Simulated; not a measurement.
# Ni4, PBE: a self-consistent calculation at fixed positions

Program: an electronic-structure code (development build), plane waves with its own PAW datasets. The cell is strained, with displaced atoms. It was generated, and needn't be a real material.

## Input

Lengths are in Å, energies in eV and positions fractional. Keys for the starting density, mixing and convergence are left out.

```yaml
crystal:
  lattice:
    - [-1.80254, 1.800586, 3.600793]
    - [1.801714, -1.801964, 3.601069]
    - [1.80169, 1.800838, -0.000551]
  atoms:
    - { symbol: Ni, position: [0.074923, 0.884646, 0.93697] }
    - { symbol: Ni, position: [0.962515, 0.493453, 0.462301] }
    - { symbol: Ni, position: [0.455577, 0.011823, 0.575212] }
    - { symbol: Ni, position: [0.450594, 0.449594, 0.889416] }
kpoints:
  mp_grid: { grid: [4, 4, 7], shift: [0.0, 0.0, 0.0] }
magnetization:
  spin_polarized: false
scf:
  occupations: { method: fermi_dirac }
  lower_state_search: "off"
hamiltonian:
  pseudopotentials: { kind: paw }
  xc: pbe
basis:
  ecutwfc: 420
```

## Result

- Free energy: -23356.9310 eV per cell, -5839.2327 eV per atom (its zero depends on the PAW datasets)
- Energy extrapolated to zero smearing: -23356.7550 eV per cell
- Valence electrons: 72
- k-points at the start of the run: 58
- Spin: not polarised

Electrons near each atom are the smooth valence density's integral over a sphere (radii in Å: Ni 1.38). The spheres may overlap, only waves up to 11 Å⁻¹ are summed, and the values aren't ionic charges.

| Atom | Electrons |
|---|---|
| Ni 1 | 18.10 |
| Ni 2 | 17.79 |
| Ni 3 | 18.06 |
| Ni 4 | 18.20 |

Long-wave Fourier components of the smooth valence density, as its integral over the cell times exp(-iG·r), in electrons:

| h k l | d, Å | Re | Im |
|---|---|---|---|
| 0 1 0 | 4.160 | -3.14 | 3.64 |
| 1 0 0 | 4.160 | -0.76 | -12.4 |
| 1 1 0 | 3.601 | -2.42 | 5.32 |
| 1 -1 0 | 2.548 | -6.89 | -18.4 |
| 0 0 1 | 2.547 | -2.15 | 15.5 |
| 1 0 -1 | 2.173 | -6.19 | 3.31 |
| 0 1 1 | 2.173 | 0.12 | 9.47 |
| 0 1 -1 | 2.172 | 0.86 | 1.26 |
| 1 2 0 | 2.172 | -0.79 | 2.23 |
| 1 0 1 | 2.172 | 6.16 | -17.5 |
| 2 1 0 | 2.172 | 4.44 | -11.6 |
| 0 2 0 | 2.080 | 31.4 | 16.3 |
| 1 1 -1 | 2.080 | 40.6 | 4.93 |
| 2 0 0 | 2.080 | 33.8 | 8.17 |

This state isn't known to be the ground state.
